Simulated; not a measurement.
# NaHF2, r2SCAN: a self-consistent calculation at fixed positions

Program: an electronic-structure code (development build), plane waves with its own PAW datasets. The cell matches entry 1010284 of the Crystallography Open Database, at 1.035 times its volume per atom.

## Input

Lengths are in Å, energies in eV and positions fractional. Keys for the starting density, mixing and convergence are left out.

```yaml
crystal:
  lattice:
    - [5.10888761, 0.0, 0.0]
    - [3.91191065, 3.28597581, 0.0]
    - [3.91191065, 1.42498509, 2.96092916]
  atoms:
    - { symbol: Na, position: [0.0, 0.0, 0.0] }
    - { symbol: H, position: [0.5, 0.5, 0.5] }
    - { symbol: F, position: [0.41, 0.41, 0.41] }
    - { symbol: F, position: [0.59, 0.59, 0.59] }
kpoints:
  mp_grid: { grid: [6, 6, 6], shift: [0.0, 0.0, 0.0] }
magnetization:
  spin_polarized: false
scf:
  occupations: { method: fermi_dirac, width: 0.0689 }
  lower_state_search: "off"
hamiltonian:
  pseudopotentials: { kind: paw }
  xc: r2scan
basis:
  ecutwfc: 500
```

## Result

- Free energy: -3127.4408 eV per cell, -781.8602 eV per atom (its zero depends on the PAW datasets)
- Energy extrapolated to zero smearing: -3127.4408 eV per cell
- Valence electrons: 24
- k-points at the start of the run: 32
- Spin: not polarised

Electrons near each atom are the smooth valence density's integral over a sphere (radii in Å: Na 1.40, H 0.66, F 0.96). The spheres may overlap, only waves up to 11 Å⁻¹ are summed, and the values aren't ionic charges.

| Atom | Electrons |
|---|---|
| Na 1 | 8.42 |
| H 2 | 0.63 |
| F 3 | 6.75 |
| F 4 | 6.75 |

Long-wave Fourier components of the smooth valence density, as its integral over the cell times exp(-iG·r), in electrons:

| h k l | d, Å | Re | Im |
|---|---|---|---|
| 1 1 1 | 4.693 | 8.66 | 0.00 |
| 0 0 1 | 2.961 | -3.07 | 0.00 |
| 0 1 0 | 2.961 | -3.07 | 0.00 |
| 1 0 0 | 2.961 | -3.07 | 0.00 |
| 1 1 0 | 2.782 | 11.4 | 0.00 |
| 0 1 1 | 2.782 | 11.4 | 0.00 |
| 1 0 1 | 2.782 | 11.4 | 0.00 |
| 2 2 2 | 2.346 | -2.86 | 0.00 |
| 1 1 2 | 2.296 | 0.36 | 0.00 |
| 1 2 1 | 2.296 | 0.36 | 0.00 |
| 2 1 1 | 2.296 | 0.36 | 0.00 |
| 2 1 2 | 2.062 | 13.1 | 0.00 |
| 2 2 1 | 2.062 | 13.1 | 0.00 |
| 1 2 2 | 2.062 | 13.1 | 0.00 |

This state isn't known to be the ground state.
